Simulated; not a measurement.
# WFCl4, PBE: a self-consistent calculation at fixed positions

Program: an electronic-structure code (development build), plane waves with its own PAW datasets. The cell is a known structure type with other elements put in, at an estimated volume. It was generated, and needn't be a real material.

## Input

Lengths are in Å, energies in eV and positions fractional. Keys for the starting density, mixing and convergence are left out.

```yaml
crystal:
  lattice:
    - [0.0, 0.0, 4.078892]
    - [4.329037, -4.329037, 2.039446]
    - [4.329037, 4.329037, -2.039446]
  atoms:
    - { symbol: W, position: [0.0, 0.0, 0.0] }
    - { symbol: F, position: [0.545, 0.0, 0.0] }
    - { symbol: Cl, position: [0.3373, 0.8085, 0.3253] }
    - { symbol: Cl, position: [0.1458, 0.6747, 0.8085] }
    - { symbol: Cl, position: [0.8205, 0.1915, 0.6747] }
    - { symbol: Cl, position: [0.012, 0.3253, 0.1915] }
kpoints:
  mp_grid: { grid: [5, 3, 3], shift: [0.0, 0.5, 0.5] }
magnetization:
  spin_polarized: false
scf:
  occupations: { method: fermi_dirac, width: 0.0135 }
  lower_state_search: "off"
hamiltonian:
  pseudopotentials: { kind: paw }
  xc: pbe
basis:
  ecutwfc: 420
```

## Result

- Free energy: -15514.7734 eV per cell, -2585.7956 eV per atom (its zero depends on the PAW datasets)
- Energy extrapolated to zero smearing: -15514.7694 eV per cell
- Valence electrons: 49
- k-points at the start of the run: 23
- Spin: not polarised

Electrons near each atom are the smooth valence density's integral over a sphere (radii in Å: W 1.40, F 0.96, Cl 1.28). The spheres may overlap, only waves up to 11 Å⁻¹ are summed, and the values aren't ionic charges.

| Atom | Electrons |
|---|---|
| W 1 | 12.57 |
| F 2 | 6.77 |
| Cl 3 | 6.20 |
| Cl 4 | 6.20 |
| Cl 5 | 6.20 |
| Cl 6 | 6.20 |

Long-wave Fourier components of the smooth valence density, as its integral over the cell times exp(-iG·r), in electrons:

| h k l | d, Å | Re | Im |
|---|---|---|---|
| 0 0 1 | 6.122 | 16.9 | 0.00 |
| 0 1 0 | 6.122 | 16.9 | 0.00 |
| 0 1 1 | 4.329 | 12.4 | 0.00 |
| 0 1 -1 | 4.329 | 12.4 | 0.00 |
| 1 0 0 | 3.690 | 9.82 | -2.01 |
| 1 0 -1 | 3.690 | 9.82 | -2.01 |
| 1 1 0 | 3.690 | 9.82 | -2.01 |
| 1 1 -1 | 3.690 | 9.82 | -2.01 |
| 0 0 2 | 3.061 | 3.13 | 0.00 |
| 0 2 0 | 3.061 | 3.13 | 0.00 |
| 1 0 1 | 2.808 | 0.74 | 1.98 |
| 1 0 -2 | 2.808 | -7.79 | 6.55 |
| 1 1 1 | 2.808 | -7.79 | 6.56 |
| 1 1 -2 | 2.808 | 0.73 | 1.98 |

This state isn't known to be the ground state.
